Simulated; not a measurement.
# Nb4C4, r2SCAN: a self-consistent calculation at fixed positions

Program: an electronic-structure code (development build), plane waves with its own PAW datasets. The cell is strained, with displaced atoms. It was generated, and needn't be a real material.

## Input

Lengths are in Å, energies in eV and positions fractional. Keys for the starting density, mixing and convergence are left out.

```yaml
crystal:
  lattice:
    - [-2.196571, -0.045777, 2.212803]
    - [2.217018, -4.557843, 2.324803]
    - [2.119192, 4.368464, 2.04387]
  atoms:
    - { symbol: Nb, position: [0.977629, 0.977846, 0.004959] }
    - { symbol: Nb, position: [0.066075, 0.513124, 0.503916] }
    - { symbol: Nb, position: [0.481948, 0.017123, 0.492779] }
    - { symbol: Nb, position: [0.479931, 0.46789, 0.01284] }
    - { symbol: C, position: [0.016547, 0.26115, 0.775131] }
    - { symbol: C, position: [0.065726, 0.721763, 0.201717] }
    - { symbol: C, position: [0.493614, 0.277747, 0.273156] }
    - { symbol: C, position: [0.520274, 0.725688, 0.71853] }
kpoints:
  mp_grid: { grid: [6, 4, 4], shift: [0.5, 0.5, 0.5] }
magnetization:
  spin_polarized: false
scf:
  occupations: { method: fermi_dirac }
  lower_state_search: "off"
hamiltonian:
  pseudopotentials: { kind: paw }
  xc: r2scan
basis:
  ecutwfc: 500
```

## Result

- Free energy: -19263.2083 eV per cell, -2407.9010 eV per atom (its zero depends on the PAW datasets)
- Energy extrapolated to zero smearing: -19263.1663 eV per cell
- Valence electrons: 68
- k-points at the start of the run: 48
- Spin: not polarised

Electrons near each atom are the smooth valence density's integral over a sphere (radii in Å: Nb 1.40, C 1.06). The spheres may overlap, only waves up to 11 Å⁻¹ are summed, and the values aren't ionic charges.

| Atom | Electrons |
|---|---|
| Nb 1 | 11.76 |
| Nb 2 | 12.21 |
| Nb 3 | 11.72 |
| Nb 4 | 12.35 |
| C 5 | 4.14 |
| C 6 | 4.24 |
| C 7 | 4.27 |
| C 8 | 4.16 |

Long-wave Fourier components of the smooth valence density, as the integral over the cell of the density times exp(-iG·r), in electrons:

| h k l | d, Å | Re | Im |
|---|---|---|---|
| 0 1 0 | 5.209 | -1.87 | -0.93 |
| 0 0 1 | 4.922 | 0.37 | -1.25 |
| 0 1 -1 | 4.455 | 0.37 | -0.25 |
| 1 0 0 | 3.117 | -0.81 | -4.73 |
| 0 1 1 | 3.073 | -0.10 | 0.11 |
| 0 2 -1 | 2.740 | -1.37 | 7.31 |
| 1 1 0 | 2.701 | 0.67 | 6.52 |
| 1 -1 0 | 2.649 | 0.38 | 0.54 |
| 1 0 -1 | 2.647 | 3.08 | 1.86 |
| 1 0 1 | 2.620 | 1.09 | 3.72 |
| 0 1 -2 | 2.613 | -2.08 | -1.69 |
| 0 2 0 | 2.605 | 14.0 | 1.33 |
| 1 1 -1 | 2.589 | 13.4 | 2.65 |
| 1 -1 1 | 2.520 | 13.4 | -0.52 |

This state isn't known to be the ground state.
